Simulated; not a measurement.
# Mn2Ga2Li2, r2SCANh: a self-consistent calculation at fixed positions

Program: an electronic-structure code (development build), plane waves with its own PAW datasets. The cell is a known structure type with other elements put in, at an estimated volume. It was generated, and needn't be a real material.

## Input

Lengths are in Å, energies in eV and positions fractional. Keys for the starting density, mixing and convergence are left out.

```yaml
crystal:
  lattice:
    - [4.176612, 0.0, 0.0]
    - [0.0, 4.176612, 0.0]
    - [0.0, 0.0, 6.053785]
  atoms:
    - { symbol: Mn, position: [0.0, 0.0, 0.0] }
    - { symbol: Mn, position: [0.5, 0.5, 0.0] }
    - { symbol: Ga, position: [0.0, 0.5, 0.758] }
    - { symbol: Ga, position: [0.5, 0.0, 0.242] }
    - { symbol: Li, position: [0.0, 0.0, 0.5] }
    - { symbol: Li, position: [0.5, 0.5, 0.5] }
kpoints:
  mp_grid: { grid: [3, 3, 2], shift: [0, 0, 0] }
magnetization:
  spin_polarized: false
scf:
  occupations: { method: fermi_dirac }
hamiltonian:
  pseudopotentials: { kind: paw }
  xc: r2scanh
basis:
  ecutwfc: 500
```

## Result

The hybrid ran on the mesh above. Its free energy and density were then corrected to a 4×4×3 mesh, by adding the change that an r2SCAN run showed between the two meshes.

- Free energy: -15790.2397 eV per cell, -2631.7066 eV per atom (its zero depends on the PAW datasets)
- Valence electrons: 62
- k-points at the start of the run: 6
- Spin: not polarised

Electrons near each atom are the smooth valence density's integral over a sphere (radii in Å: Mn 1.40, Ga 1.40, Li 1.40). The spheres may overlap, only waves up to 11 Å⁻¹ are summed, and the values aren't ionic charges.

| Atom | Electrons |
|---|---|
| Mn 1 | 14.30 |
| Mn 2 | 14.30 |
| Ga 3 | 12.24 |
| Ga 4 | 12.24 |
| Li 5 | 2.81 |
| Li 6 | 2.81 |

Long-wave Fourier components of the smooth valence density, as its integral over the cell times exp(-iG·r), in electrons:

| h k l | d, Å | Re | Im |
|---|---|---|---|
| 0 0 1 | 6.054 | 23.2 | 0.00 |
| 0 1 1 | 3.438 | 0.00 | -19.5 |
| 0 1 -1 | 3.438 | 0.00 | 19.5 |
| 1 0 1 | 3.438 | 0.00 | 19.5 |
| 1 0 -1 | 3.438 | 0.00 | -19.5 |
| 0 0 2 | 3.027 | 6.13 | 0.00 |
| 1 1 0 | 2.953 | 6.10 | 0.00 |
| 1 -1 0 | 2.953 | 6.10 | 0.00 |
| 1 1 1 | 2.654 | 14.8 | 0.00 |
| 1 1 -1 | 2.654 | 14.8 | 0.00 |
| 1 -1 1 | 2.654 | 14.8 | 0.00 |
| 1 -1 -1 | 2.654 | 14.8 | 0.00 |
| 0 1 2 | 2.451 | 0.00 | -1.69 |
| 0 1 -2 | 2.451 | 0.00 | 1.69 |

This state isn't known to be the ground state.
